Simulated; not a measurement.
# Sb2Be2Na2, HSE06: a self-consistent calculation at fixed positions

Program: an electronic-structure code (development build), plane waves with its own PAW datasets. The cell is strained, with displaced atoms. It was generated, and needn't be a real material.

## Input

Lengths are in Å, energies in eV and positions fractional. Keys for the starting density, mixing and convergence are left out.

```yaml
crystal:
  lattice:
    - [4.225562, -0.270953, -0.219607]
    - [-2.347433, 3.673916, 0.171287]
    - [-0.493905, 0.159671, 9.46015]
  atoms:
    - { symbol: Sb, position: [0.314445, 0.663096, 0.259895] }
    - { symbol: Sb, position: [0.689719, 0.338847, 0.764215] }
    - { symbol: Be, position: [0.308395, 0.664762, 0.747198] }
    - { symbol: Be, position: [0.667498, 0.397269, 0.263609] }
    - { symbol: Na, position: [0.082632, 0.05592, 0.011766] }
    - { symbol: Na, position: [0.031951, 0.052824, 0.494673] }
kpoints:
  mp_grid: { grid: [4, 4, 1], shift: [0, 0, 0] }
magnetization:
  spin_polarized: false
scf:
  occupations: { method: fermi_dirac, width: 0.0133 }
hamiltonian:
  pseudopotentials: { kind: paw }
  xc: hse06
basis:
  ecutwfc: 420
```

## Result

The hybrid ran on the mesh above. Its free energy and density were then corrected to a 5×5×2 mesh, by adding the change that a PBE run showed between the two meshes.

- Free energy: -16136.8478 eV per cell, -2689.4746 eV per atom (its zero depends on the PAW datasets)
- Valence electrons: 52
- k-points at the start of the run: 10
- Spin: not polarised

Electrons near each atom are the smooth valence density's integral over a sphere (radii in Å: Sb 1.40, Be 1.31, Na 1.40). The spheres may overlap, only waves up to 11 Å⁻¹ are summed, and the values aren't ionic charges.

| Atom | Electrons |
|---|---|
| Sb 1 | 13.35 |
| Sb 2 | 13.37 |
| Be 3 | 1.94 |
| Be 4 | 1.85 |
| Na 5 | 8.22 |
| Na 6 | 8.24 |

Long-wave Fourier components of the smooth valence density, as the integral over the cell of the density times exp(-iG·r), in electrons:

| h k l | d, Å | Re | Im |
|---|---|---|---|
| 0 0 1 | 9.419 | 0.18 | -0.92 |
| 0 0 2 | 4.710 | -10.7 | 3.15 |
| 1 -1 0 | 3.814 | 1.01 | -0.35 |
| 1 -1 -1 | 3.672 | -15.6 | -2.09 |
| 0 1 0 | 3.515 | 1.71 | -4.49 |
| 1 -1 1 | 3.413 | 14.4 | -4.42 |
| 1 0 0 | 3.409 | 4.78 | -4.82 |
| 0 1 1 | 3.320 | 15.0 | -1.94 |
| 1 0 -1 | 3.280 | 16.0 | -0.42 |
| 0 1 -1 | 3.268 | -15.2 | -0.72 |
| 0 0 3 | 3.140 | -0.68 | -2.02 |
| 1 0 1 | 3.135 | -17.1 | -1.08 |
| 1 -1 -2 | 3.129 | 24.2 | 1.92 |
| 1 0 -2 | 2.858 | 19.7 | -3.05 |

This state isn't known to be the ground state.
